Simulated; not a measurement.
# Ti4O12Ba4, PBE +U: a self-consistent calculation at fixed positions

Program: an electronic-structure code (development build), plane waves with its own PAW datasets. The cell is a crystal's, with a point defect. It was generated, and needn't be a real material.

## Input

Lengths are in Å, energies in eV and positions fractional. Keys for the starting density, mixing and convergence are left out.

```yaml
crystal:
  lattice:
    - [4.01158843, 4.01158843, 0.0]
    - [-4.01158843, 4.01158843, 0.0]
    - [0.0, 0.0, 8.02317686]
  atoms:
    - { symbol: Ti, position: [0.0, 0.0, 0.0], spin: 1.0 }
    - { symbol: Ti, position: [0.0, 0.0, 0.5] }
    - { symbol: Ti, position: [0.5, 0.5, 0.0] }
    - { symbol: Ti, position: [0.5, 0.5, 0.5] }
    - { symbol: O, position: [0.265587145, 0.734412855, 0.0] }
    - { symbol: O, position: [0.25, 0.75, 0.5] }
    - { symbol: O, position: [0.734412855, 0.265587145, 0.0] }
    - { symbol: O, position: [0.75, 0.25, 0.5] }
    - { symbol: O, position: [0.265587145, 0.265587145, 0.0] }
    - { symbol: O, position: [0.25, 0.25, 0.5] }
    - { symbol: O, position: [0.734412855, 0.734412855, 0.0] }
    - { symbol: O, position: [0.75, 0.75, 0.5] }
    - { symbol: O, position: [0.0, 0.0, 0.265587145] }
    - { symbol: O, position: [0.0, 0.0, 0.734412855] }
    - { symbol: O, position: [0.5, 0.5, 0.25] }
    - { symbol: O, position: [0.5, 0.5, 0.75] }
    - { symbol: Ba, position: [0.5, 0.0, 0.25] }
    - { symbol: Ba, position: [0.5, 0.0, 0.75] }
    - { symbol: Ba, position: [0.0, 0.5, 0.25] }
    - { symbol: Ba, position: [0.0, 0.5, 0.75] }
kpoints:
  mp_grid: { grid: [3, 3, 3], shift: [0.5, 0.5, 0.5] }
magnetization:
  spin_polarized: true
scf:
  occupations: { method: fermi_dirac, width: 0.0109 }
hamiltonian:
  pseudopotentials: { kind: paw }
  xc: pbe
  hubbard:
    projectors: all-electron-ortho-atomic
    sites: [{ species: Ti, l: d, u_eff: 4.68 }]
basis:
  ecutwfc: 420
total_charge: -1
```

## Result

- Free energy: -40609.1926 eV per cell, -2030.4596 eV per atom (its zero depends on the PAW datasets)
- Energy extrapolated to zero smearing: -40609.1926 eV per cell
- Valence electrons: 161
- k-points at the start of the run: 14 (the crystal's symmetry wasn't imposed)
- Spin: collinear
- Total spin moment of the cell: about 1.0 μB

Electrons near each atom are the smooth valence density's integral over a sphere (radii in Å: Ti 1.40, O 0.95, Ba 1.40). The spheres may overlap, only waves up to 11 Å⁻¹ are summed, and the values aren't ionic charges. The spin moments are the program's own, from other spheres that don't overlap.

| Atom | Electrons | Spin moment, μB |
|---|---|---|
| Ti 1 | 11.03 | 0.74 |
| Ti 2 | 11.98 | 0.01 |
| Ti 3 | 12.37 | 0.01 |
| Ti 4 | 11.58 | 0.01 |
| O 5 | 5.76 | -0.01 |
| O 6 | 5.74 | 0.00 |
| O 7 | 5.76 | -0.01 |
| O 8 | 5.74 | 0.00 |
| O 9 | 5.76 | -0.01 |
| O 10 | 5.74 | 0.00 |
| O 11 | 5.76 | -0.01 |
| O 12 | 5.74 | 0.00 |
| O 13 | 5.76 | -0.01 |
| O 14 | 5.76 | -0.01 |
| O 15 | 5.75 | 0.00 |
| O 16 | 5.75 | 0.00 |
| Ba 17 | 7.48 | 0.00 |
| Ba 18 | 7.48 | 0.00 |
| Ba 19 | 7.48 | 0.00 |
| Ba 20 | 7.48 | 0.00 |

Long-wave Fourier components of the smooth valence density, as its integral over the cell times exp(-iG·r), in electrons:

| h k l | d, Å | Re | Im |
|---|---|---|---|
| 0 0 1 | 8.023 | -1.07 | 0.00 |
| 0 1 0 | 5.673 | -2.17 | 0.00 |
| 1 0 0 | 5.673 | -2.21 | 0.00 |
| 0 1 1 | 4.632 | -3.17 | 0.00 |
| 0 1 -1 | 4.632 | -3.17 | 0.00 |
| 1 0 1 | 4.632 | -3.20 | 0.00 |
| 1 0 -1 | 4.632 | -3.20 | 0.00 |
| 0 0 2 | 4.012 | 34.2 | 0.00 |
| 1 1 0 | 4.012 | 34.3 | 0.00 |
| 1 -1 0 | 4.012 | 34.3 | 0.00 |
| 1 1 1 | 3.588 | -0.70 | 0.00 |
| 1 1 -1 | 3.588 | -0.70 | 0.00 |
| 1 -1 1 | 3.588 | -0.70 | 0.00 |
| 1 -1 -1 | 3.588 | -0.70 | 0.00 |

This state isn't known to be the ground state.
